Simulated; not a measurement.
# Rb2Sc2S4, revPBE: a self-consistent calculation at fixed positions

Program: an electronic-structure code (development build), plane waves with its own PAW datasets. The cell is strained, with displaced atoms. It was generated, and needn't be a real material.

## Input

Lengths are in Å, energies in eV and positions fractional. Keys for the starting density, mixing and convergence are left out.

```yaml
crystal:
  lattice:
    - [5.799589, 3.38749, -0.036695]
    - [-1.842266, 3.229993, -0.027545]
    - [-0.054486, -2.2475, 7.570476]
  atoms:
    - { symbol: Rb, position: [0.996723, 0.9876, 0.004874] }
    - { symbol: Rb, position: [0.507114, 0.511241, 0.995522] }
    - { symbol: Sc, position: [0.251084, 0.741639, 0.508084] }
    - { symbol: Sc, position: [0.746103, 0.259185, 0.507543] }
    - { symbol: S, position: [0.126332, 0.347881, 0.686428] }
    - { symbol: S, position: [0.614812, 0.848274, 0.685467] }
    - { symbol: S, position: [0.385129, 0.160176, 0.309133] }
    - { symbol: S, position: [0.880087, 0.658038, 0.306454] }
kpoints:
  mp_grid: { grid: [3, 5, 3], shift: [0.0, 0.5, 0.5] }
magnetization:
  spin_polarized: false
scf:
  occupations: { method: fermi_dirac, width: 0.1377 }
  lower_state_search: "off"
hamiltonian:
  pseudopotentials: { kind: paw }
  xc: revpbe
basis:
  ecutwfc: 420
```

## Result

- Free energy: -14453.6416 eV per cell, -1806.7052 eV per atom (its zero depends on the PAW datasets)
- Energy extrapolated to zero smearing: -14453.6412 eV per cell
- Valence electrons: 64
- k-points at the start of the run: 23
- Spin: not polarised

Electrons near each atom are the smooth valence density's integral over a sphere (radii in Å: Rb 1.40, Sc 1.40, S 1.32). The spheres may overlap, only waves up to 11 Å⁻¹ are summed, and the values aren't ionic charges.

| Atom | Electrons |
|---|---|
| Rb 1 | 7.51 |
| Rb 2 | 7.52 |
| Sc 3 | 9.53 |
| Sc 4 | 9.49 |
| S 5 | 5.44 |
| S 6 | 5.46 |
| S 7 | 5.39 |
| S 8 | 5.39 |

Long-wave Fourier components of the smooth valence density, as its integral over the cell times exp(-iG·r), in electrons:

| h k l | d, Å | Re | Im |
|---|---|---|---|
| 0 0 1 | 7.550 | -12.2 | 0.72 |
| 1 0 0 | 6.633 | -0.66 | 0.32 |
| 1 0 -1 | 5.423 | 0.08 | 1.09 |
| 1 0 1 | 4.635 | 0.83 | 0.00 |
| 0 0 2 | 3.775 | 14.5 | -1.88 |
| 0 1 -1 | 3.622 | 0.79 | 1.09 |
| 0 1 0 | 3.598 | -0.84 | 0.74 |
| 1 0 -2 | 3.528 | 0.03 | 0.89 |
| 2 0 0 | 3.316 | -3.15 | -0.49 |
| 1 1 -1 | 3.242 | -2.24 | -0.90 |
| 2 0 -1 | 3.229 | 10.7 | 1.15 |
| 1 -1 0 | 3.203 | -2.17 | -0.26 |
| 1 1 0 | 3.124 | 10.5 | 0.40 |
| 1 -1 1 | 3.120 | 10.4 | -1.00 |

This state isn't known to be the ground state.
